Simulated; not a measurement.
# PtK, r2SCAN: a self-consistent calculation at fixed positions

Program: an electronic-structure code (development build), plane waves with its own PAW datasets. The cell is a known structure type with other elements put in, at an estimated volume. It was generated, and needn't be a real material.

## Input

Lengths are in Å, energies in eV and positions fractional. Keys for the starting density, mixing and convergence are left out.

```yaml
crystal:
  lattice:
    - [3.894488, 0.0, 0.0]
    - [0.0, 3.894488, 0.0]
    - [0.0, 0.0, 3.894488]
  atoms:
    - { symbol: Pt, position: [0.0, 0.0, 0.0] }
    - { symbol: K, position: [0.5, 0.5, 0.5] }
kpoints:
  mp_grid: { grid: [5, 5, 5], shift: [0.5, 0.5, 0.5] }
magnetization:
  spin_polarized: false
scf:
  occupations: { method: fermi_dirac }
  lower_state_search: "off"
hamiltonian:
  pseudopotentials: { kind: paw }
  xc: r2scan
basis:
  ecutwfc: 500
```

## Result

- Free energy: -14078.0409 eV per cell, -7039.0205 eV per atom (its zero depends on the PAW datasets)
- Energy extrapolated to zero smearing: -14078.0264 eV per cell
- Valence electrons: 27
- k-points at the start of the run: 10
- Spin: not polarised

Electrons near each atom are the smooth valence density's integral over a sphere (radii in Å: Pt 1.40, K 1.40). The spheres may overlap, only waves up to 11 Å⁻¹ are summed, and the values aren't ionic charges.

| Atom | Electrons |
|---|---|
| Pt 1 | 16.69 |
| K 2 | 7.86 |

Long-wave Fourier components of the smooth valence density, as its integral over the cell times exp(-iG·r), in electrons:

| h k l | d, Å | Re | Im |
|---|---|---|---|
| 0 0 1 | 3.894 | 7.17 | 0.00 |
| 0 1 0 | 3.894 | 7.17 | 0.00 |
| 1 0 0 | 3.894 | 7.17 | 0.00 |
| 0 1 1 | 2.754 | 14.7 | 0.00 |
| 0 1 -1 | 2.754 | 14.7 | 0.00 |
| 1 0 1 | 2.754 | 14.7 | 0.00 |
| 1 0 -1 | 2.754 | 14.7 | 0.00 |
| 1 1 0 | 2.754 | 14.7 | 0.00 |
| 1 -1 0 | 2.754 | 14.7 | 0.00 |
| 1 1 1 | 2.248 | 4.15 | 0.00 |
| 1 1 -1 | 2.248 | 4.15 | 0.00 |
| 1 -1 1 | 2.248 | 4.15 | 0.00 |
| 1 -1 -1 | 2.248 | 4.15 | 0.00 |
| 0 0 2 | 1.947 | 8.92 | 0.00 |

This state isn't known to be the ground state.
